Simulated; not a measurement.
# O8Na6Sb2, PBE: a self-consistent calculation at fixed positions

Program: an electronic-structure code (development build), plane waves with its own PAW datasets. The cell is a slab in vacuum. It was generated, and needn't be a real material.

## Input

Lengths are in Å, energies in eV and positions fractional. Keys for the starting density, mixing and convergence are left out.

```yaml
crystal:
  lattice:
    - [8.648298, 0.0, 0.0]
    - [-1.209286, -5.247138, 0.0]
    - [0.0, 0.0, 20.48859119]
  atoms:
    - { symbol: O, position: [0.966717, 0.652245, 0.57222269] }
    - { symbol: O, position: [0.198672, 0.044801, 0.47322676] }
    - { symbol: O, position: [0.380448, 0.700345, 0.53203622] }
    - { symbol: O, position: [0.602138, 0.98164, 0.43503078] }
    - { symbol: Na, position: [0.154674, 0.448706, 0.5440577] }
    - { symbol: Na, position: [0.234803, 0.936596, 0.57702529] }
    - { symbol: Sb, position: [0.776038, 0.465729, 0.58513497] }
    - { symbol: Sb, position: [0.590531, 0.903324, 0.53914998] }
    - { symbol: O, position: [0.831905, 0.168053, 0.53570387] }
    - { symbol: O, position: [0.076328, 0.5363, 0.41486503] }
    - { symbol: O, position: [0.528758, 0.182965, 0.57748034] }
    - { symbol: O, position: [0.703657, 0.571372, 0.48878483] }
    - { symbol: Na, position: [0.800463, 0.271347, 0.43081694] }
    - { symbol: Na, position: [0.974707, 0.869464, 0.48099582] }
    - { symbol: Na, position: [0.426081, 0.333008, 0.47674805] }
    - { symbol: Na, position: [0.299044, 0.80339, 0.42490999] }
kpoints:
  mp_grid: { grid: [2, 4, 1], shift: [0.5, 0.0, 0.0] }
magnetization:
  spin_polarized: false
scf:
  occupations: { method: fermi_dirac }
  lower_state_search: "off"
hamiltonian:
  pseudopotentials: { kind: paw }
  xc: pbe
efield:
  axis: 3
  dipole_correction: true
  amplitude: -0.073
basis:
  ecutwfc: 420
```

## Result

- Free energy: -26421.1910 eV per cell, -1651.3244 eV per atom (its zero depends on the PAW datasets)
- Energy extrapolated to zero smearing: -26420.9895 eV per cell
- Valence electrons: 132
- k-points at the start of the run: 4
- Spin: not polarised

Electrons near each atom are the smooth valence density's integral over a sphere (radii in Å: O 0.95, Na 1.40, Sb 1.40). The spheres may overlap, only waves up to 11 Å⁻¹ are summed, and the values aren't ionic charges.

| Atom | Electrons |
|---|---|
| O 1 | 5.83 |
| O 2 | 5.53 |
| O 3 | 5.71 |
| O 4 | 5.50 |
| Na 5 | 8.43 |
| Na 6 | 8.44 |
| Sb 7 | 13.74 |
| Sb 8 | 13.53 |
| O 9 | 5.62 |
| O 10 | 5.33 |
| O 11 | 5.68 |
| O 12 | 5.52 |
| Na 13 | 8.55 |
| Na 14 | 8.68 |
| Na 15 | 8.41 |
| Na 16 | 8.67 |

Long-wave Fourier components of the smooth valence density, as its integral over the cell times exp(-iG·r), in electrons:

| h k l | d, Å | Re | Im |
|---|---|---|---|
| 0 0 1 | 20.489 | -122 | 8.57 |
| 0 0 2 | 10.244 | 94.9 | -14.6 |
| 1 0 0 | 8.427 | -3.53 | 7.24 |
| 1 0 1 | 7.794 | -1.56 | -7.46 |
| 1 0 -1 | 7.794 | 9.34 | -4.90 |
| 0 0 3 | 6.830 | -58.3 | 16.6 |
| 1 0 2 | 6.508 | 3.99 | 5.69 |
| 1 0 -2 | 6.508 | -13.5 | 1.31 |
| 1 0 3 | 5.306 | -3.22 | -2.95 |
| 1 0 -3 | 5.306 | 14.5 | 2.14 |
| 0 1 0 | 5.247 | 1.40 | 6.28 |
| 0 0 4 | 5.122 | 21.1 | -14.7 |
| 0 1 1 | 5.083 | -2.45 | -9.14 |
| 0 1 -1 | 5.083 | -2.20 | -2.78 |

This state isn't known to be the ground state.
